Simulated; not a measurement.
# PrGa5Ir, r2SCAN: a self-consistent calculation at fixed positions

Program: an electronic-structure code (development build), plane waves with its own PAW datasets. The cell is a known structure type with other elements put in, then strained and with its atoms displaced. It was generated, and needn't be a real material.

## Input

Lengths are in Å, energies in eV and positions fractional. Keys for the starting density, mixing and convergence are left out.

```yaml
crystal:
  lattice:
    - [4.501242, 0.060741, 0.054192]
    - [0.060741, 4.436057, 0.011902]
    - [0.084672, 0.018597, 6.784223]
  atoms:
    - { symbol: Pr, position: [0.012498, 0.963499, 0.015996] }
    - { symbol: Ga, position: [0.058963, 0.555608, 0.272592] }
    - { symbol: Ga, position: [0.563554, 0.978391, 0.320646] }
    - { symbol: Ga, position: [0.99703, 0.573421, 0.704679] }
    - { symbol: Ga, position: [0.48977, 0.955316, 0.698014] }
    - { symbol: Ga, position: [0.566915, 0.500286, 0.99923] }
    - { symbol: Ir, position: [0.03317, 0.991371, 0.475907] }
kpoints:
  mp_grid: { grid: [4, 4, 3], shift: [0.5, 0.5, 0.0] }
magnetization:
  spin_polarized: false
scf:
  occupations: { method: methfessel_paxton, width: 0.2425 }
  lower_state_search: standard
hamiltonian:
  pseudopotentials: { kind: paw }
  xc: r2scan
basis:
  ecutwfc: 500
```

## Result

- Free energy: -37849.7334 eV per cell, -5407.1048 eV per atom (its zero depends on the PAW datasets)
- Energy extrapolated to zero smearing: -37849.7413 eV per cell
- Valence electrons: 95
- k-points at the start of the run: 24
- Spin: not polarised

Electrons near each atom are the smooth valence density's integral over a sphere (radii in Å: Pr 1.40, Ga 1.40, Ir 1.40). The spheres may overlap, only waves up to 11 Å⁻¹ are summed, and the values aren't ionic charges.

| Atom | Electrons |
|---|---|
| Pr 1 | 10.63 |
| Ga 2 | 12.27 |
| Ga 3 | 12.25 |
| Ga 4 | 12.11 |
| Ga 5 | 12.04 |
| Ga 6 | 11.95 |
| Ir 7 | 16.19 |

Long-wave Fourier components of the smooth valence density, as its integral over the cell times exp(-iG·r), in electrons:

| h k l | d, Å | Re | Im |
|---|---|---|---|
| 0 0 1 | 6.783 | -6.37 | -3.19 |
| 1 0 0 | 4.499 | 12.0 | 0.79 |
| 0 1 0 | 4.435 | 12.0 | 15.6 |
| 1 0 1 | 3.792 | -10.7 | 1.68 |
| 0 1 1 | 3.720 | -20.5 | -3.84 |
| 1 0 -1 | 3.708 | -10.5 | 8.35 |
| 0 1 -1 | 3.703 | -16.4 | -0.41 |
| 0 0 2 | 3.391 | -4.44 | 1.21 |
| 1 1 0 | 3.202 | -8.48 | 5.09 |
| 1 -1 0 | 3.116 | -10.6 | -5.70 |
| 1 1 1 | 2.919 | 20.5 | -6.54 |
| 1 1 -1 | 2.872 | 6.32 | -0.13 |
| 1 -1 1 | 2.846 | 19.1 | -6.03 |
| 1 -1 -1 | 2.817 | 7.36 | -2.17 |

This state isn't known to be the ground state.
